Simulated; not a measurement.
# GePt3, RPBE +U with spin-orbit coupling: a self-consistent calculation at fixed positions

Program: an electronic-structure code (development build), plane waves with its own PAW datasets. The cell is a known structure type with other elements put in, at an estimated volume. It was generated, and needn't be a real material.

## Input

Lengths are in Å, energies in eV and positions fractional. Keys for the starting density, mixing and convergence are left out.

```yaml
crystal:
  lattice:
    - [3.904967, 0.0, 0.0]
    - [0.0, 3.904967, 0.0]
    - [0.0, 0.0, 3.904967]
  atoms:
    - { symbol: Ge, position: [0.0, 0.0, 0.0] }
    - { symbol: Pt, position: [0.0, 0.5, 0.5] }
    - { symbol: Pt, position: [0.5, 0.0, 0.5] }
    - { symbol: Pt, position: [0.5, 0.5, 0.0] }
kpoints:
  mp_grid: { grid: [5, 5, 5], shift: [0.0, 0.0, 0.0] }
magnetization:
  noncollinear: true
  spin_orbit: true
scf:
  occupations: { method: fermi_dirac }
hamiltonian:
  pseudopotentials: { kind: paw_fr }
  xc: rpbe
  hubbard:
    projectors: all-electron-ortho-atomic
    sites: [{ species: Pt, l: d, u: 3.58, j: 0.78 }]
basis:
  ecutwfc: 420
```

## Result

- Free energy: -42011.9657 eV per cell, -10502.9914 eV per atom (its zero depends on the PAW datasets)
- Energy extrapolated to zero smearing: -42011.9446 eV per cell
- Valence electrons: 68
- k-points at the start of the run: 10
- Spin: spinor wavefunctions, with every site's spin moment under 0.01 μB

Electrons near each atom are the smooth valence density's integral over a sphere (radii in Å: Ge 1.40, Pt 1.40). The spheres may overlap, only waves up to 11 Å⁻¹ are summed, and the values aren't ionic charges.

| Atom | Electrons |
|---|---|
| Ge 1 | 12.98 |
| Pt 2 | 17.18 |
| Pt 3 | 17.18 |
| Pt 4 | 17.18 |

Eigenvalues of the Hubbard occupation matrices (spin and orbital together):

- Pt 2 5d: 0.86 0.86 0.89 0.89 0.89 0.89 0.95 0.95 0.96 0.96
- Pt 3 5d: 0.86 0.86 0.89 0.89 0.89 0.89 0.95 0.95 0.96 0.96
- Pt 4 5d: 0.86 0.86 0.89 0.89 0.89 0.89 0.95 0.95 0.96 0.96

Long-wave Fourier components of the smooth valence density, as the integral over the cell of the density times exp(-iG·r), in electrons:

| h k l | d, Å | Re | Im |
|---|---|---|---|
| 0 0 1 | 3.905 | -2.37 | 0.00 |
| 0 1 0 | 3.905 | -2.37 | 0.00 |
| 1 0 0 | 3.905 | -2.37 | 0.00 |
| 0 1 1 | 2.761 | -0.92 | 0.00 |
| 0 1 -1 | 2.761 | -0.92 | 0.00 |
| 1 0 1 | 2.761 | -0.92 | 0.00 |
| 1 0 -1 | 2.761 | -0.92 | 0.00 |
| 1 1 0 | 2.761 | -0.92 | 0.00 |
| 1 -1 0 | 2.761 | -0.92 | 0.00 |
| 1 1 1 | 2.255 | 31.2 | 0.00 |
| 1 1 -1 | 2.255 | 31.2 | 0.00 |
| 1 -1 1 | 2.255 | 31.2 | 0.00 |
| 1 -1 -1 | 2.255 | 31.2 | 0.00 |
| 0 0 2 | 1.952 | 25.5 | 0.00 |

This state isn't known to be the ground state.
